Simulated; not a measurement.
# Sb2Te2I2, Hartree-Fock: a self-consistent calculation at fixed positions

Program: an electronic-structure code (development build), plane waves with its own PAW datasets. The cell matches entry 1008205 of the Crystallography Open Database, at 1.023 times its volume per atom.

## Input

Lengths are in Å, energies in eV and positions fractional. Keys for the starting density, mixing and convergence are left out.

```yaml
crystal:
  lattice:
    - [7.628281, 0.0, 0.0]
    - [0.41227, 6.011025, 3.961708]
    - [-1.187231, -1.02354, 3.961708]
  atoms:
    - { symbol: Sb, position: [0.75337, 0.51507, 0.61913] }
    - { symbol: Sb, position: [0.24663, 0.48493, 0.38087] }
    - { symbol: Te, position: [0.09445, 0.25352, 0.92048] }
    - { symbol: Te, position: [0.90555, 0.74648, 0.07952] }
    - { symbol: I, position: [0.63647, 0.20036, 0.21804] }
    - { symbol: I, position: [0.36353, 0.79964, 0.78196] }
kpoints:
  mp_grid: { grid: [2, 2, 3], shift: [0, 0, 0] }
magnetization:
  spin_polarized: false
scf:
  occupations: { method: cold, width: 0.2976 }
hamiltonian:
  pseudopotentials: { kind: paw }
  xc: hf
basis:
  ecutwfc: 420
```

## Result

The hybrid ran on the mesh above. Its free energy and density were then corrected to a 3×3×5 mesh, by adding the change that a PBE run showed between the two meshes.

- Free energy: -41584.4951 eV per cell, -6930.7492 eV per atom (its zero depends on the PAW datasets)
- Valence electrons: 96
- k-points at the start of the run: 8
- Spin: not polarised

Electrons near each atom are the smooth valence density's integral over a sphere (radii in Å: Sb 1.40, Te 1.40, I 1.40). The spheres may overlap, only waves up to 11 Å⁻¹ are summed, and the values aren't ionic charges.

| Atom | Electrons |
|---|---|
| Sb 1 | 12.74 |
| Sb 2 | 12.74 |
| Te 3 | 14.06 |
| Te 4 | 14.06 |
| I 5 | 15.12 |
| I 6 | 15.12 |

Long-wave Fourier components of the smooth valence density, as the integral over the cell of the density times exp(-iG·r), in electrons:

| h k l | d, Å | Re | Im |
|---|---|---|---|
| 1 0 0 | 7.241 | 4.11 | 0.00 |
| 0 1 0 | 6.811 | -17.3 | 0.00 |
| 1 1 0 | 5.386 | -3.17 | 0.00 |
| 1 -1 0 | 4.623 | -9.60 | 0.00 |
| 1 0 -1 | 3.962 | 2.96 | 0.00 |
| 0 1 1 | 3.962 | 2.96 | 0.00 |
| 0 0 1 | 3.871 | 9.40 | 0.00 |
| 1 -1 -1 | 3.868 | 9.39 | 0.00 |
| 2 0 0 | 3.621 | -15.1 | 0.00 |
| 2 1 0 | 3.419 | -22.7 | 0.00 |
| 0 2 0 | 3.405 | -19.9 | 0.00 |
| 1 2 0 | 3.279 | 9.15 | 0.00 |
| 1 1 1 | 3.183 | 31.7 | 0.00 |
| 2 0 -1 | 3.181 | 31.7 | 0.00 |

This state isn't known to be the ground state.
